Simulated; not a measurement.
# Pd2Cu2S10Rb2, LDA: a self-consistent calculation at fixed positions

Program: an electronic-structure code (development build), plane waves with its own PAW datasets. The cell is a slab in vacuum. It was generated, and needn't be a real material.

## Input

Lengths are in Å, energies in eV and positions fractional. Keys for the starting density, mixing and convergence are left out.

```yaml
crystal:
  lattice:
    - [7.199332, 0.0, 0.0]
    - [-0.009976, 8.914853, 0.0]
    - [0.0, 0.0, 17.95936]
  atoms:
    - { symbol: Pd, position: [0.990731, 0.370036, 0.305952] }
    - { symbol: Pd, position: [0.482703, 0.365173, 0.303303] }
    - { symbol: Cu, position: [0.234296, 0.544158, 0.175024] }
    - { symbol: Cu, position: [0.759537, 0.342808, 0.111432] }
    - { symbol: S, position: [0.27065, 0.613666, 0.049393] }
    - { symbol: S, position: [0.726369, 0.266438, 0.230033] }
    - { symbol: S, position: [0.226161, 0.88623, 0.047755] }
    - { symbol: S, position: [0.747425, 0.009114, 0.222159] }
    - { symbol: S, position: [0.752458, 0.585131, 0.14102] }
    - { symbol: S, position: [0.217543, 0.300143, 0.130506] }
    - { symbol: S, position: [0.983769, 0.621256, 0.248515] }
    - { symbol: S, position: [0.488051, 0.267269, 0.032511] }
    - { symbol: S, position: [0.011032, 0.285288, 0.023407] }
    - { symbol: S, position: [0.540048, 0.618793, 0.23466] }
    - { symbol: Rb, position: [0.227116, 0.926761, 0.224125] }
    - { symbol: Rb, position: [0.748962, 0.935502, 0.052175] }
kpoints:
  mp_grid: { grid: [3, 2, 1], shift: [0.0, 0.5, 0.0] }
magnetization:
  spin_polarized: false
scf:
  occupations: { method: fermi_dirac }
  lower_state_search: "off"
hamiltonian:
  pseudopotentials: { kind: paw }
  xc: lda
basis:
  ecutwfc: 420
```

## Result

- Free energy: -41831.3550 eV per cell, -2614.4597 eV per atom (its zero depends on the PAW datasets)
- Energy extrapolated to zero smearing: -41831.1318 eV per cell
- Valence electrons: 152
- k-points at the start of the run: 3
- Spin: not polarised

Electrons near each atom are the smooth valence density's integral over a sphere (radii in Å: Pd 1.40, Cu 1.40, S 1.32, Rb 1.40). The spheres may overlap, only waves up to 11 Å⁻¹ are summed, and the values aren't ionic charges.

| Atom | Electrons |
|---|---|
| Pd 1 | 17.01 |
| Pd 2 | 17.03 |
| Cu 3 | 18.53 |
| Cu 4 | 18.62 |
| S 5 | 4.94 |
| S 6 | 5.26 |
| S 7 | 4.96 |
| S 8 | 5.06 |
| S 9 | 5.10 |
| S 10 | 4.95 |
| S 11 | 5.09 |
| S 12 | 4.92 |
| S 13 | 4.97 |
| S 14 | 5.09 |
| Rb 15 | 7.44 |
| Rb 16 | 7.44 |

Long-wave Fourier components of the smooth valence density, as its integral over the cell times exp(-iG·r), in electrons:

| h k l | d, Å | Re | Im |
|---|---|---|---|
| 0 0 1 | 17.959 | 53.6 | -111 |
| 0 0 2 | 8.980 | -38.7 | -44.0 |
| 0 1 0 | 8.915 | -47.3 | -32.9 |
| 0 1 1 | 7.985 | -29.1 | 38.8 |
| 0 1 -1 | 7.985 | 18.5 | -45.5 |
| 1 0 0 | 7.199 | 4.46 | 0.48 |
| 1 0 1 | 6.682 | 0.94 | -0.73 |
| 1 0 -1 | 6.682 | 2.64 | 5.56 |
| 0 1 2 | 6.327 | 31.5 | 15.3 |
| 0 1 -2 | 6.327 | 22.0 | -2.09 |
| 0 0 3 | 5.987 | 2.31 | 4.86 |
| 1 0 2 | 5.617 | 2.07 | 4.16 |
| 1 0 -2 | 5.617 | -3.74 | 7.76 |
| 1 -1 0 | 5.604 | -23.2 | 7.89 |

This state isn't known to be the ground state.
